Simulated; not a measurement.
# Ge2CeAg2, PBE: a self-consistent calculation at fixed positions

Program: an electronic-structure code (development build), plane waves with its own PAW datasets. The cell is a known structure type with other elements put in, then strained and with its atoms displaced. It was generated, and needn't be a real material.

## Input

Lengths are in Å, energies in eV and positions fractional. Keys for the starting density, mixing and convergence are left out.

```yaml
crystal:
  lattice:
    - [-0.005517, 4.409239, 0.001455]
    - [4.40632, -0.005517, 0.002138]
    - [2.197724, 2.200039, -5.515668]
  atoms:
    - { symbol: Ge, position: [0.415641, 0.404269, 0.229761] }
    - { symbol: Ge, position: [0.598886, 0.517396, 0.805727] }
    - { symbol: Ce, position: [0.000614, 0.010387, 0.946733] }
    - { symbol: Ag, position: [0.78092, 0.289171, 0.473752] }
    - { symbol: Ag, position: [0.25569, 0.793459, 0.468171] }
kpoints:
  mp_grid: { grid: [5, 5, 3], shift: [0.0, 0.5, 0.5] }
magnetization:
  spin_polarized: false
scf:
  occupations: { method: fermi_dirac }
  lower_state_search: "off"
hamiltonian:
  pseudopotentials: { kind: paw }
  xc: pbe
basis:
  ecutwfc: 420
```

## Result

- Free energy: -30348.0735 eV per cell, -6069.6147 eV per atom (its zero depends on the PAW datasets)
- Energy extrapolated to zero smearing: -30347.9442 eV per cell
- Valence electrons: 78
- k-points at the start of the run: 38
- Spin: not polarised

Electrons near each atom are the smooth valence density's integral over a sphere (radii in Å: Ge 1.40, Ce 1.40, Ag 1.40). The spheres may overlap, only waves up to 11 Å⁻¹ are summed, and the values aren't ionic charges.

| Atom | Electrons |
|---|---|
| Ge 1 | 13.13 |
| Ge 2 | 13.04 |
| Ce 3 | 9.27 |
| Ag 4 | 18.19 |
| Ag 5 | 18.12 |

Long-wave Fourier components of the smooth valence density, as its integral over the cell times exp(-iG·r), in electrons:

| h k l | d, Å | Re | Im |
|---|---|---|---|
| 0 0 1 | 5.518 | -18.7 | -3.79 |
| 1 0 0 | 4.095 | -9.62 | 0.59 |
| 1 0 1 | 4.093 | -12.6 | 4.61 |
| 0 1 0 | 4.093 | -13.2 | -5.68 |
| 0 1 1 | 4.091 | -5.75 | 0.10 |
| 1 -1 0 | 3.121 | -2.36 | -8.98 |
| 1 1 1 | 3.113 | -2.67 | 7.83 |
| 1 0 -1 | 2.825 | 8.58 | -0.52 |
| 0 1 -1 | 2.825 | 5.05 | -0.55 |
| 1 0 2 | 2.824 | 14.8 | 0.77 |
| 0 1 2 | 2.822 | 15.4 | 2.55 |
| 0 0 2 | 2.759 | 9.10 | 14.5 |
| 1 -1 1 | 2.717 | 32.8 | 5.72 |
| 1 -1 -1 | 2.716 | 27.2 | -1.94 |

This state isn't known to be the ground state.
